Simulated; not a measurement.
# Si2Pt2Nd, a composed functional: a self-consistent calculation at fixed positions

Program: an electronic-structure code (development build), plane waves with its own PAW datasets. The cell is a known structure type with other elements put in, at an estimated volume. It was generated, and needn't be a real material.

## Input

Lengths are in Å, energies in eV and positions fractional. Keys for the starting density, mixing and convergence are left out.

```yaml
crystal:
  lattice:
    - [0.0, 4.249323, 0.0]
    - [4.249323, 0.0, 0.0]
    - [2.124662, 2.124662, -5.041013]
  atoms:
    - { symbol: Si, position: [0.375, 0.375, 0.25] }
    - { symbol: Si, position: [0.625, 0.625, 0.75] }
    - { symbol: Pt, position: [0.75, 0.25, 0.5] }
    - { symbol: Pt, position: [0.25, 0.75, 0.5] }
    - { symbol: Nd, position: [0.0, 0.0, 0.0] }
kpoints:
  mp_grid: { grid: [5, 5, 4], shift: [0.0, 0.0, 0.0] }
magnetization:
  spin_polarized: false
scf:
  occupations: { method: fermi_dirac }
  lower_state_search: "off"
hamiltonian:
  pseudopotentials: { kind: paw }
  xc: { exchange: { rpbe: 0.29, pbe: 0.71 }, correlation: lyp }
basis:
  ecutwfc: 420
```

## Result

- Free energy: -33630.6980 eV per cell, -6726.1396 eV per atom (its zero depends on the PAW datasets)
- Energy extrapolated to zero smearing: -33630.4198 eV per cell
- Valence electrons: 58
- k-points at the start of the run: 33
- Spin: not polarised

Electrons near each atom are the smooth valence density's integral over a sphere (radii in Å: Si 1.40, Pt 1.40, Nd 1.40). The spheres may overlap, only waves up to 11 Å⁻¹ are summed, and the values aren't ionic charges.

| Atom | Electrons |
|---|---|
| Si 1 | 3.72 |
| Si 2 | 3.72 |
| Pt 3 | 17.21 |
| Pt 4 | 17.21 |
| Nd 5 | 11.52 |

Long-wave Fourier components of the smooth valence density, as its integral over the cell times exp(-iG·r), in electrons:

| h k l | d, Å | Re | Im |
|---|---|---|---|
| 0 0 1 | 5.041 | -19.5 | 0.00 |
| 0 1 0 | 3.916 | 5.92 | 0.00 |
| 0 1 1 | 3.916 | 5.92 | 0.00 |
| 1 0 0 | 3.916 | 5.92 | 0.00 |
| 1 0 1 | 3.916 | 5.92 | 0.00 |
| 1 1 1 | 3.005 | -13.1 | 0.00 |
| 1 -1 0 | 3.005 | -13.1 | 0.00 |
| 0 1 -1 | 2.636 | 6.42 | 0.00 |
| 1 0 -1 | 2.636 | 6.42 | 0.00 |
| 0 1 2 | 2.636 | 6.42 | 0.00 |
| 1 0 2 | 2.636 | 6.42 | 0.00 |
| 1 1 0 | 2.581 | 23.8 | 0.00 |
| 1 1 2 | 2.581 | 23.8 | 0.00 |
| 1 -1 1 | 2.581 | 23.8 | 0.00 |

This state isn't known to be the ground state.
